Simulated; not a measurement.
# Sb4Pr2Pd2, PBE: a self-consistent calculation at fixed positions

Program: an electronic-structure code (development build), plane waves with its own PAW datasets. The cell is strained, with displaced atoms. It was generated, and needn't be a real material.

## Input

Lengths are in Å, energies in eV and positions fractional. Keys for the starting density, mixing and convergence are left out.

```yaml
crystal:
  lattice:
    - [4.472937, 0.002019, -0.00116]
    - [0.002019, 4.471054, -0.000777]
    - [-0.002544, -0.001705, 9.804389]
  atoms:
    - { symbol: Sb, position: [0.707841, 0.22042, 0.49986] }
    - { symbol: Sb, position: [0.227166, 0.78372, 0.498785] }
    - { symbol: Sb, position: [0.268119, 0.198745, 0.63628] }
    - { symbol: Sb, position: [0.751171, 0.770005, 0.33916] }
    - { symbol: Pr, position: [0.263754, 0.211671, 0.269622] }
    - { symbol: Pr, position: [0.759899, 0.701302, 0.75053] }
    - { symbol: Pd, position: [0.745786, 0.249608, 0.00924] }
    - { symbol: Pd, position: [0.260364, 0.757649, 0.999467] }
kpoints:
  mp_grid: { grid: [4, 4, 2], shift: [0.5, 0.5, 0.0] }
magnetization:
  spin_polarized: false
scf:
  occupations: { method: fermi_dirac }
  lower_state_search: "off"
hamiltonian:
  pseudopotentials: { kind: paw }
  xc: pbe
basis:
  ecutwfc: 420
```

## Result

- Free energy: -53744.9026 eV per cell, -6718.1128 eV per atom (its zero depends on the PAW datasets)
- Energy extrapolated to zero smearing: -53744.4528 eV per cell
- Valence electrons: 122
- k-points at the start of the run: 16
- Spin: not polarised

Electrons near each atom are the smooth valence density's integral over a sphere (radii in Å: Sb 1.40, Pr 1.40, Pd 1.40). The spheres may overlap, only waves up to 11 Å⁻¹ are summed, and the values aren't ionic charges.

| Atom | Electrons |
|---|---|
| Sb 1 | 13.72 |
| Sb 2 | 13.77 |
| Sb 3 | 13.73 |
| Sb 4 | 13.45 |
| Pr 5 | 10.55 |
| Pr 6 | 10.42 |
| Pd 7 | 16.96 |
| Pd 8 | 16.96 |

Long-wave Fourier components of the smooth valence density, as its integral over the cell times exp(-iG·r), in electrons:

| h k l | d, Å | Re | Im |
|---|---|---|---|
| 0 0 1 | 9.804 | -11.9 | -2.30 |
| 0 0 2 | 4.902 | 29.5 | -0.20 |
| 1 0 0 | 4.473 | -4.17 | -0.19 |
| 0 1 0 | 4.471 | 9.90 | 0.26 |
| 1 0 -1 | 4.070 | -1.74 | 2.38 |
| 1 0 1 | 4.069 | 3.49 | 2.77 |
| 0 1 -1 | 4.069 | -7.97 | 4.94 |
| 0 1 1 | 4.067 | -5.74 | -0.81 |
| 1 0 -2 | 3.305 | 12.6 | -4.34 |
| 0 1 -2 | 3.304 | 21.3 | -1.52 |
| 1 0 2 | 3.303 | -16.6 | -2.34 |
| 0 1 2 | 3.303 | -13.7 | -4.34 |
| 0 0 3 | 3.268 | 25.6 | 1.49 |
| 1 1 0 | 3.164 | 11.7 | -0.70 |

This state isn't known to be the ground state.
